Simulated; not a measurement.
# Ga2LiNi, a composed functional: a self-consistent calculation at fixed positions

Program: an electronic-structure code (development build), plane waves with its own PAW datasets. The cell is a known structure type with other elements put in, then strained and with its atoms displaced. It was generated, and needn't be a real material.

## Input

Lengths are in Å, energies in eV and positions fractional. Keys for the starting density, mixing and convergence are left out.

```yaml
crystal:
  lattice:
    - [0.087025, 3.03992, 2.985906]
    - [3.076272, 0.073824, 2.999107]
    - [3.046259, 3.023108, 0.103838]
  atoms:
    - { symbol: Ga, position: [0.172338, 0.239024, 0.34347], spin: 0.0 }
    - { symbol: Ga, position: [0.758424, 0.709518, 0.752769], spin: 0.0 }
    - { symbol: Li, position: [0.452601, 0.517483, 0.492155], spin: 0.0 }
    - { symbol: Ni, position: [0.074395, 0.964486, 0.028617], spin: 2.0 }
kpoints:
  mp_grid: { grid: [3, 3, 3], shift: [0, 0, 0] }
magnetization:
  spin_polarized: true
scf:
  occupations: { method: fermi_dirac }
hamiltonian:
  pseudopotentials: { kind: paw }
  xc:
    exchange: pbe
    correlation: pbe
    exx: { coeff: 0.482, omega: 0.176 }
basis:
  ecutwfc: 420
```

## Result

The hybrid ran on the mesh above. Its free energy and density were then corrected to a 5×5×5 mesh, by adding the change that a PBE run showed between the two meshes.

- Free energy: -13610.0152 eV per cell, -3402.5038 eV per atom (its zero depends on the PAW datasets)
- Valence electrons: 47
- k-points at the start of the run: 14
- Spin: collinear
- Total spin moment of the cell: about 0.3 μB

Electrons near each atom are the smooth valence density's integral over a sphere (radii in Å: Ga 1.40, Li 1.40, Ni 1.38). The spheres may overlap, only waves up to 11 Å⁻¹ are summed, and the values aren't ionic charges. The spin moments are the program's own, from other spheres that don't overlap.

| Atom | Electrons | Spin moment, μB |
|---|---|---|
| Ga 1 | 12.16 | 0.02 |
| Ga 2 | 12.17 | 0.01 |
| Li 3 | 3.28 | 0.00 |
| Ni 4 | 17.98 | 0.32 |

Long-wave Fourier components of the smooth valence density, as its integral over the cell times exp(-iG·r), in electrons:

| h k l | d, Å | Re | Im |
|---|---|---|---|
| 1 1 1 | 3.547 | 13.6 | -6.47 |
| 0 1 0 | 3.433 | 10.4 | 3.19 |
| 1 0 0 | 3.413 | 16.1 | -6.11 |
| 0 0 1 | 3.385 | 7.08 | -1.08 |
| 0 1 1 | 3.016 | -1.07 | 2.88 |
| 1 0 1 | 2.993 | -5.36 | -6.12 |
| 1 1 0 | 2.938 | -1.37 | -9.53 |
| 1 2 1 | 2.146 | 26.3 | 1.38 |
| 1 1 2 | 2.144 | 23.7 | -8.86 |
| 2 1 1 | 2.129 | 22.0 | -3.66 |
| 1 -1 0 | 2.106 | 23.3 | -5.61 |
| 0 1 -1 | 2.066 | 23.9 | 10.2 |
| 1 0 -1 | 2.065 | 22.2 | 3.35 |
| 1 2 2 | 1.847 | 1.65 | -3.47 |

This state isn't known to be the ground state.
